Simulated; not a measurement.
# Y6FeH2, B3LYP: a self-consistent calculation at fixed positions

Program: an electronic-structure code (development build), plane waves with its own PAW datasets. The cell is a known structure type with other elements put in, then strained and with its atoms displaced. It was generated, and needn't be a real material.

## Input

Lengths are in Å, energies in eV and positions fractional. Keys for the starting density, mixing and convergence are left out.

```yaml
crystal:
  lattice:
    - [7.419623, -0.161597, 0.017637]
    - [-3.849759, 6.583164, 0.121142]
    - [0.009065, 0.077129, 3.82645]
  atoms:
    - { symbol: "Y", position: [0.228609, 0.964583, 0.042134] }
    - { symbol: "Y", position: [0.799012, 0.76139, 0.912063] }
    - { symbol: "Y", position: [0.004843, 0.213753, 0.027529] }
    - { symbol: "Y", position: [0.602873, 0.980039, 0.47187] }
    - { symbol: "Y", position: [0.438668, 0.393888, 0.55593] }
    - { symbol: "Y", position: [0.956469, 0.548819, 0.507749] }
    - { symbol: Fe, position: [0.963327, 0.988078, 0.455184] }
    - { symbol: H, position: [0.331195, 0.713681, 0.971659] }
    - { symbol: H, position: [0.675286, 0.315296, 0.060316] }
kpoints:
  mp_grid: { grid: [2, 2, 3], shift: [0, 0, 0] }
magnetization:
  spin_polarized: false
scf:
  occupations: { method: fermi_dirac, width: 0.0179 }
hamiltonian:
  pseudopotentials: { kind: paw }
  xc: b3lyp
basis:
  ecutwfc: 420
```

## Result

The hybrid ran on the mesh above. Its free energy and density were then corrected to a 3×3×5 mesh, by adding the change that a BLYP run showed between the two meshes.

- Free energy: -27673.3629 eV per cell, -3074.8181 eV per atom (its zero depends on the PAW datasets)
- Valence electrons: 84
- k-points at the start of the run: 8
- Spin: not polarised

Electrons near each atom are the smooth valence density's integral over a sphere (radii in Å: Y 1.40, Fe 1.40, H 0.66). The spheres may overlap, only waves up to 11 Å⁻¹ are summed, and the values aren't ionic charges.

| Atom | Electrons |
|---|---|
| Y 1 | 9.16 |
| Y 2 | 9.52 |
| Y 3 | 9.38 |
| Y 4 | 9.00 |
| Y 5 | 8.91 |
| Y 6 | 8.98 |
| Fe 7 | 16.56 |
| H 8 | 0.58 |
| H 9 | 0.57 |

Long-wave Fourier components of the smooth valence density, as its integral over the cell times exp(-iG·r), in electrons:

| h k l | d, Å | Re | Im |
|---|---|---|---|
| 1 -1 0 | 6.563 | 18.6 | -1.41 |
| 0 1 0 | 6.494 | 19.2 | 1.72 |
| 1 0 0 | 6.322 | 19.8 | 7.30 |
| 0 0 1 | 3.824 | -11.6 | -1.73 |
| 1 -2 0 | 3.811 | 1.52 | 7.40 |
| 2 -1 0 | 3.707 | 2.53 | 4.52 |
| 1 1 0 | 3.670 | 2.40 | 2.76 |
| 0 1 1 | 3.355 | -3.47 | -6.88 |
| 1 -1 -1 | 3.326 | -4.85 | -4.34 |
| 1 0 1 | 3.308 | -2.01 | -11.1 |
| 1 -1 1 | 3.283 | -1.23 | -0.44 |
| 2 -2 0 | 3.281 | 13.1 | 1.39 |
| 0 2 0 | 3.247 | 16.5 | 6.32 |
| 0 1 -1 | 3.239 | 1.56 | 8.33 |

This state isn't known to be the ground state.
